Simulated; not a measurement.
# Te2Sm2S, PBE with spin-orbit coupling: a self-consistent calculation at fixed positions

Program: an electronic-structure code (development build), plane waves with its own PAW datasets. The cell is a crystal's, with a point defect. It was generated, and needn't be a real material.

## Input

Lengths are in Å, energies in eV and positions fractional. Keys for the starting density, mixing and convergence are left out.

```yaml
crystal:
  lattice:
    - [4.510092, -0.101311, 0.153548]
    - [-1.940014, 1.146836, 9.571293]
    - [2.342784, -3.934718, 0.153447]
  atoms:
    - { symbol: Te, position: [0.198406, 0.660734, 0.215175] }
    - { symbol: Te, position: [0.768566, 0.347527, 0.788192] }
    - { symbol: Sm, position: [0.37049, 0.143356, 0.397651], spin: 5, spin_axis: [0.51131, -0.85874, 0.03349] }
    - { symbol: Sm, position: [0.623949, 0.834852, 0.611941], spin: 5, spin_axis: [0.51131, -0.85874, 0.03349] }
    - { symbol: S, position: [0.468576, 0.492877, 0.572566] }
kpoints:
  mp_grid: { grid: [5, 2, 5], shift: [0.0, 0.5, 0.0] }
magnetization:
  noncollinear: true
  spin_orbit: true
scf:
  occupations: { method: fermi_dirac }
hamiltonian:
  pseudopotentials: { kind: paw_fr }
  xc: pbe
basis:
  ecutwfc: 420
```

## Result

- Free energy: -31375.1509 eV per cell, -6275.0302 eV per atom (its zero depends on the PAW datasets)
- Energy extrapolated to zero smearing: -31374.8724 eV per cell
- Valence electrons: 70
- k-points at the start of the run: 50
- Spin: spinor wavefunctions
- Total spin moment of the cell: about (1.6, -0.2, -12.4) μB

Electrons near each atom are the smooth valence density's integral over a sphere (radii in Å: Te 1.40, Sm 1.40, S 1.32). The spheres may overlap, only waves up to 11 Å⁻¹ are summed, and the values aren't ionic charges. The spin moments are the program's own, under a smooth weight round each atom that overlaps its neighbours', so an atom can show some of a neighbour's spin and they needn't add up to the total.

| Atom | Electrons | Spin moment (x, y, z), μB |
|---|---|---|
| Te 1 | 14.14 | 0.00, 0.00, 0.03 |
| Te 2 | 14.04 | 0.00, 0.00, 0.01 |
| Sm 3 | 13.69 | 0.64, -0.08, -5.37 |
| Sm 4 | 13.75 | 0.71, -0.09, -5.29 |
| S 5 | 5.10 | 0.01, 0.00, -0.03 |

Long-wave Fourier components of the smooth valence density, as its integral over the cell times exp(-iG·r), in electrons:

| h k l | d, Å | Re | Im |
|---|---|---|---|
| 0 1 0 | 9.651 | -5.54 | 1.36 |
| 0 2 0 | 4.825 | -14.3 | -0.30 |
| 1 0 1 | 3.905 | -14.8 | -2.90 |
| 1 -1 1 | 3.888 | -16.7 | 2.77 |
| 0 0 1 | 3.864 | -14.8 | 1.96 |
| 1 0 0 | 3.808 | -13.3 | -0.48 |
| 0 1 -1 | 3.712 | -16.2 | 2.09 |
| 1 -1 0 | 3.659 | -12.9 | -2.35 |
| 0 1 1 | 3.474 | -1.48 | -2.46 |
| 1 1 0 | 3.435 | -1.72 | 0.24 |
| 1 1 1 | 3.401 | 31.8 | 2.78 |
| 1 -2 1 | 3.367 | -0.12 | 4.01 |
| 0 3 0 | 3.217 | -1.14 | -5.64 |
| 0 2 -1 | 3.168 | 29.0 | 0.48 |

This state isn't known to be the ground state. An open f shell has many self-consistent states, and a run often ends in a higher one.
